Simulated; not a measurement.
# AgLi2Pb, PBE: a self-consistent calculation at fixed positions

Program: an electronic-structure code (development build), plane waves with its own PAW datasets. The cell matches entry 1509444 of the Crystallography Open Database, at 1.025 times its volume per atom.

## Input

Lengths are in Å, energies in eV and positions fractional. Keys for the starting density, mixing and convergence are left out.

```yaml
crystal:
  lattice:
    - [0.0, 3.366959, 3.366959]
    - [3.366959, 0.0, 3.366959]
    - [3.366959, 3.366959, 0.0]
  atoms:
    - { symbol: Ag, position: [0.75, 0.75, 0.75] }
    - { symbol: Li, position: [0.25, 0.25, 0.25] }
    - { symbol: Pb, position: [0.0, 0.0, 0.0] }
    - { symbol: Li, position: [0.5, 0.5, 0.5] }
kpoints:
  mp_grid: { grid: [5, 5, 5], shift: [0.0, 0.0, 0.0] }
magnetization:
  spin_polarized: false
scf:
  occupations: { method: fermi_dirac }
  lower_state_search: "off"
hamiltonian:
  pseudopotentials: { kind: paw }
  xc: pbe
basis:
  ecutwfc: 420
```

## Result

- Free energy: -19907.5006 eV per cell, -4976.8751 eV per atom (its zero depends on the PAW datasets)
- Energy extrapolated to zero smearing: -19907.4836 eV per cell
- Valence electrons: 39
- k-points at the start of the run: 10
- Spin: not polarised

Electrons near each atom are the smooth valence density's integral over a sphere (radii in Å: Ag 1.40, Li 1.40, Pb 1.40). The spheres may overlap, only waves up to 11 Å⁻¹ are summed, and the values aren't ionic charges.

| Atom | Electrons |
|---|---|
| Ag 1 | 18.07 |
| Li 2 | 2.64 |
| Pb 3 | 12.12 |
| Li 4 | 2.58 |

Long-wave Fourier components of the smooth valence density, as the integral over the cell of the density times exp(-iG·r), in electrons:

| h k l | d, Å | Re | Im |
|---|---|---|---|
| 0 0 1 | 3.888 | 7.30 | 12.6 |
| 0 1 0 | 3.888 | 7.30 | 12.6 |
| 1 0 0 | 3.888 | 7.30 | 12.6 |
| 1 1 1 | 3.888 | 7.30 | -12.6 |
| 0 1 1 | 3.367 | -5.26 | 0.00 |
| 1 0 1 | 3.367 | -5.26 | 0.00 |
| 1 1 0 | 3.367 | -5.26 | 0.00 |
| 0 1 -1 | 2.381 | 19.1 | 0.00 |
| 1 0 -1 | 2.381 | 19.1 | 0.00 |
| 1 1 2 | 2.381 | 19.1 | 0.00 |
| 1 -1 0 | 2.381 | 19.1 | 0.00 |
| 1 2 1 | 2.381 | 19.1 | 0.00 |
| 2 1 1 | 2.381 | 19.1 | 0.00 |
| 0 1 2 | 2.030 | 2.84 | -7.00 |

This state isn't known to be the ground state.
